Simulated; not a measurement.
# Ir8Si8, a composed functional: a self-consistent calculation at fixed positions

Program: an electronic-structure code (development build), plane waves with its own PAW datasets. The cell is a slab in vacuum. It was generated, and needn't be a real material.

## Input

Lengths are in Å, energies in eV and positions fractional. Keys for the starting density, mixing and convergence are left out.

```yaml
crystal:
  lattice:
    - [6.443338, 0.0, 0.0]
    - [-0.294105, 6.462281, 0.0]
    - [0.0, 0.0, 17.620639]
  atoms:
    - { symbol: Ir, position: [0.187281, 0.360947, 0.097496] }
    - { symbol: Ir, position: [0.173196, 0.112164, 0.259347] }
    - { symbol: Ir, position: [0.295088, 0.001723, 0.020641] }
    - { symbol: Ir, position: [0.293667, 0.737556, 0.17276] }
    - { symbol: Ir, position: [0.778341, 0.481349, 0.017044] }
    - { symbol: Ir, position: [0.787813, 0.22649, 0.177693] }
    - { symbol: Ir, position: [0.705388, 0.845506, 0.095799] }
    - { symbol: Ir, position: [0.6794, 0.603246, 0.250203] }
    - { symbol: Si, position: [0.441339, 0.081915, 0.137412] }
    - { symbol: Si, position: [0.417884, 0.863794, 0.315943] }
    - { symbol: Si, position: [0.075194, 0.715014, 0.07243] }
    - { symbol: Si, position: [0.057725, 0.470975, 0.227727] }
    - { symbol: Si, position: [0.53786, 0.504044, 0.125555] }
    - { symbol: Si, position: [0.543699, 0.232272, 0.289839] }
    - { symbol: Si, position: [0.921953, 0.09654, 0.039822] }
    - { symbol: Si, position: [0.923432, 0.858035, 0.206338] }
kpoints:
  mp_grid: { grid: [3, 3, 1], shift: [0.5, 0.0, 0.0] }
magnetization:
  spin_polarized: false
scf:
  occupations: { method: fermi_dirac }
  lower_state_search: "off"
hamiltonian:
  pseudopotentials: { kind: paw }
  xc: { exchange: b88, correlation: lyp }
basis:
  ecutwfc: 420
```

## Result

- Free energy: -100800.3912 eV per cell, -6300.0244 eV per atom (its zero depends on the PAW datasets)
- Energy extrapolated to zero smearing: -100800.2107 eV per cell
- Valence electrons: 168
- k-points at the start of the run: 5
- Spin: not polarised

Electrons near each atom are the smooth valence density's integral over a sphere (radii in Å: Ir 1.40, Si 1.40). The spheres may overlap, only waves up to 11 Å⁻¹ are summed, and the values aren't ionic charges.

| Atom | Electrons |
|---|---|
| Ir 1 | 16.06 |
| Ir 2 | 15.96 |
| Ir 3 | 15.92 |
| Ir 4 | 16.33 |
| Ir 5 | 15.73 |
| Ir 6 | 16.09 |
| Ir 7 | 16.24 |
| Ir 8 | 15.99 |
| Si 9 | 3.86 |
| Si 10 | 3.07 |
| Si 11 | 3.82 |
| Si 12 | 3.54 |
| Si 13 | 3.90 |
| Si 14 | 3.21 |
| Si 15 | 3.48 |
| Si 16 | 3.77 |

Long-wave Fourier components of the smooth valence density, as the integral over the cell of the density times exp(-iG·r), in electrons:

| h k l | d, Å | Re | Im |
|---|---|---|---|
| 0 0 1 | 17.621 | 86.2 | -109 |
| 0 0 2 | 8.810 | -15.4 | -70.7 |
| 0 1 0 | 6.462 | 2.06 | -0.70 |
| 1 0 0 | 6.437 | -0.29 | 0.69 |
| 0 1 1 | 6.067 | -0.39 | -0.81 |
| 0 1 -1 | 6.067 | -0.61 | 1.52 |
| 1 0 1 | 6.046 | 2.56 | 3.20 |
| 1 0 -1 | 6.046 | 3.12 | 0.55 |
| 0 0 3 | 5.873 | -6.56 | -5.56 |
| 0 1 2 | 5.211 | 3.22 | 2.05 |
| 0 1 -2 | 5.211 | -2.33 | -1.88 |
| 1 0 2 | 5.197 | 3.19 | -1.93 |
| 1 0 -2 | 5.197 | 0.79 | 2.73 |
| 1 -1 0 | 4.668 | 4.24 | -8.03 |

This state isn't known to be the ground state.
